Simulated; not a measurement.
# Ag2K4F8, a composed functional: a self-consistent calculation at fixed positions

Program: an electronic-structure code (development build), plane waves with its own PAW datasets. The cell is strained, with displaced atoms. It was generated, and needn't be a real material.

## Input

Lengths are in Å, energies in eV and positions fractional. Keys for the starting density, mixing and convergence are left out.

```yaml
crystal:
  lattice:
    - [6.132563, -0.08825, -0.089621]
    - [3.156444, -6.315614, 0.073814]
    - [0.093303, 0.120879, -6.670828]
  atoms:
    - { symbol: Ag, position: [0.506518, 0.976033, 0.494] }
    - { symbol: Ag, position: [0.00928, 0.989506, 0.97565] }
    - { symbol: K, position: [0.110105, 0.713643, 0.499882] }
    - { symbol: K, position: [0.390177, 0.265154, 0.984939] }
    - { symbol: K, position: [0.877641, 0.281172, 0.508233] }
    - { symbol: K, position: [0.605335, 0.75008, 0.015576] }
    - { symbol: F, position: [0.679762, 0.692688, 0.4126] }
    - { symbol: F, position: [0.861942, 0.327403, 0.906755] }
    - { symbol: F, position: [0.366793, 0.297168, 0.544618] }
    - { symbol: F, position: [0.167299, 0.668804, 0.026236] }
    - { symbol: F, position: [0.290858, 0.938413, 0.766168] }
    - { symbol: F, position: [0.252629, 0.042245, 0.238367] }
    - { symbol: F, position: [0.722624, 0.064605, 0.247263] }
    - { symbol: F, position: [0.800943, 0.922271, 0.752029] }
kpoints:
  mp_grid: { grid: [4, 3, 3], shift: [0.5, 0.0, 0.5] }
magnetization:
  spin_polarized: false
scf:
  occupations: { method: fermi_dirac }
  lower_state_search: "off"
hamiltonian:
  pseudopotentials: { kind: paw }
  xc: { exchange: { rpbe: 0.84, b88: 0.16 }, correlation: pbe }
basis:
  ecutwfc: 420
```

## Result

- Free energy: -27857.1483 eV per cell, -1989.7963 eV per atom (its zero depends on the PAW datasets)
- Energy extrapolated to zero smearing: -27857.0604 eV per cell
- Valence electrons: 130
- k-points at the start of the run: 18
- Spin: not polarised

Electrons near each atom are the smooth valence density's integral over a sphere (radii in Å: Ag 1.40, K 1.40, F 0.96). The spheres may overlap, only waves up to 11 Å⁻¹ are summed, and the values aren't ionic charges.

| Atom | Electrons |
|---|---|
| Ag 1 | 18.30 |
| Ag 2 | 18.03 |
| K 3 | 7.86 |
| K 4 | 7.85 |
| K 5 | 7.83 |
| K 6 | 7.87 |
| F 7 | 6.77 |
| F 8 | 6.66 |
| F 9 | 6.69 |
| F 10 | 6.69 |
| F 11 | 6.70 |
| F 12 | 6.68 |
| F 13 | 6.66 |
| F 14 | 6.70 |

Long-wave Fourier components of the smooth valence density, as its integral over the cell times exp(-iG·r), in electrons:

| h k l | d, Å | Re | Im |
|---|---|---|---|
| 0 0 1 | 6.665 | 1.32 | 3.28 |
| 0 1 0 | 6.266 | 43.9 | 4.63 |
| 1 1 0 | 5.571 | -3.97 | -0.47 |
| 1 0 0 | 5.442 | -1.03 | 0.15 |
| 0 1 -1 | 4.654 | 0.67 | -0.13 |
| 0 1 1 | 4.482 | 2.27 | 1.08 |
| 1 0 1 | 4.306 | 24.5 | 2.08 |
| 1 1 1 | 4.296 | 27.7 | 5.13 |
| 1 1 -1 | 4.254 | 28.5 | -5.43 |
| 1 0 -1 | 4.131 | 21.6 | -11.2 |
| 1 2 0 | 3.500 | -1.83 | -4.99 |
| 1 -1 0 | 3.405 | -3.03 | -1.03 |
| 0 0 2 | 3.333 | 40.3 | 10.3 |
| 0 2 0 | 3.133 | 5.98 | 7.22 |

This state isn't known to be the ground state.
